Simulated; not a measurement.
# Yb2Sb2, PBE: a self-consistent calculation at fixed positions

Program: an electronic-structure code (development build), plane waves with its own PAW datasets. The cell is strained, with displaced atoms. It was generated, and needn't be a real material.

## Input

Lengths are in Å, energies in eV and positions fractional. Keys for the starting density, mixing and convergence are left out.

```yaml
crystal:
  lattice:
    - [-3.010382, -0.004368, 2.99591]
    - [3.024297, 0.029538, 3.009825]
    - [0.033906, 5.873155, 0.02517]
  atoms:
    - { symbol: Yb, position: [0.021369, 0.990001, 0.509741] }
    - { symbol: Yb, position: [0.480439, 0.466811, 0.013414] }
    - { symbol: Sb, position: [0.043529, 0.004446, 0.0247] }
    - { symbol: Sb, position: [0.527263, 0.462167, 0.482459] }
kpoints:
  mp_grid: { grid: [4, 4, 3], shift: [0.5, 0.0, 0.5] }
magnetization:
  spin_polarized: false
scf:
  occupations: { method: fermi_dirac }
  lower_state_search: "off"
hamiltonian:
  pseudopotentials: { kind: paw }
  xc: pbe
basis:
  ecutwfc: 420
```

## Result

- Free energy: -40561.5672 eV per cell, -10140.3918 eV per atom (its zero depends on the PAW datasets)
- Energy extrapolated to zero smearing: -40561.4431 eV per cell
- Valence electrons: 78
- k-points at the start of the run: 24
- Spin: not polarised

Electrons near each atom are the smooth valence density's integral over a sphere (radii in Å: Yb 1.40, Sb 1.40). The spheres may overlap, only waves up to 11 Å⁻¹ are summed, and the values aren't ionic charges.

| Atom | Electrons |
|---|---|
| Yb 1 | 22.12 |
| Yb 2 | 22.17 |
| Sb 3 | 13.38 |
| Sb 4 | 13.36 |

Long-wave Fourier components of the smooth valence density, as its integral over the cell times exp(-iG·r), in electrons:

| h k l | d, Å | Re | Im |
|---|---|---|---|
| 0 0 1 | 5.873 | -0.11 | -3.91 |
| 0 1 0 | 4.266 | 0.70 | -5.82 |
| 1 0 0 | 4.247 | -0.29 | -6.12 |
| 0 1 1 | 3.475 | -16.1 | -0.64 |
| 1 0 -1 | 3.445 | -15.5 | -6.31 |
| 1 0 1 | 3.438 | -16.0 | -2.00 |
| 0 1 -1 | 3.429 | -14.7 | -4.77 |
| 1 -1 0 | 3.017 | 49.4 | -10.4 |
| 1 1 0 | 3.003 | 49.2 | 2.09 |
| 0 0 2 | 2.936 | 48.8 | -5.44 |
| 1 -1 -1 | 2.696 | 1.18 | 5.36 |
| 1 1 1 | 2.683 | -1.04 | 0.77 |
| 1 -1 1 | 2.671 | 0.01 | 0.52 |
| 1 1 -1 | 2.664 | -1.39 | 5.49 |

This state isn't known to be the ground state.
